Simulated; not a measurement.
# Ru4La2, r2SCAN: a self-consistent calculation at fixed positions

Program: an electronic-structure code (development build), plane waves with its own PAW datasets. The cell matches entry 1539030 of the Crystallography Open Database, at 1.044 times its volume per atom.

## Input

Lengths are in Å, energies in eV and positions fractional. Keys for the starting density, mixing and convergence are left out.

```yaml
crystal:
  lattice:
    - [0.0, 3.90671331, 3.90671331]
    - [3.90671331, 0.0, 3.90671331]
    - [3.90671331, 3.90671331, 0.0]
  atoms:
    - { symbol: Ru, position: [0.625, 0.625, 0.625] }
    - { symbol: Ru, position: [0.125, 0.625, 0.625] }
    - { symbol: Ru, position: [0.625, 0.625, 0.125] }
    - { symbol: Ru, position: [0.625, 0.125, 0.625] }
    - { symbol: La, position: [0.0, 0.0, 0.0] }
    - { symbol: La, position: [0.25, 0.25, 0.25] }
kpoints:
  mp_grid: { grid: [4, 4, 4], shift: [0.0, 0.0, 0.0] }
magnetization:
  spin_polarized: false
scf:
  occupations: { method: fermi_dirac, width: 0.0144 }
  lower_state_search: "off"
hamiltonian:
  pseudopotentials: { kind: paw }
  xc: r2scan
basis:
  ecutwfc: 500
```

## Result

- Free energy: -36092.5046 eV per cell, -6015.4174 eV per atom (its zero depends on the PAW datasets)
- Energy extrapolated to zero smearing: -36092.4983 eV per cell
- Valence electrons: 86
- k-points at the start of the run: 8
- Spin: not polarised

Electrons near each atom are the smooth valence density's integral over a sphere (radii in Å: Ru 1.40, La 1.40). The spheres may overlap, only waves up to 11 Å⁻¹ are summed, and the values aren't ionic charges.

| Atom | Electrons |
|---|---|
| Ru 1 | 15.11 |
| Ru 2 | 15.11 |
| Ru 3 | 15.11 |
| Ru 4 | 15.11 |
| La 5 | 8.32 |
| La 6 | 8.32 |

Long-wave Fourier components of the smooth valence density, as its integral over the cell times exp(-iG·r), in electrons:

| h k l | d, Å | Re | Im |
|---|---|---|---|
| 0 0 1 | 4.511 | -11.2 | 11.2 |
| 0 1 0 | 4.511 | -11.2 | 11.2 |
| 1 0 0 | 4.511 | -11.2 | 11.2 |
| 1 1 1 | 4.511 | -11.2 | -11.2 |
| 0 1 -1 | 2.763 | 6.63 | 0.00 |
| 1 0 -1 | 2.763 | 6.63 | 0.00 |
| 1 1 2 | 2.763 | 6.63 | 0.00 |
| 1 2 1 | 2.763 | 6.63 | 0.00 |
| 1 -1 0 | 2.763 | 6.63 | 0.00 |
| 2 1 1 | 2.763 | 6.63 | 0.00 |
| 0 1 2 | 2.356 | 12.8 | 12.8 |
| 0 2 1 | 2.356 | 12.8 | 12.8 |
| 1 0 2 | 2.356 | 12.8 | 12.8 |
| 1 1 -1 | 2.356 | 12.8 | -12.8 |

This state isn't known to be the ground state.
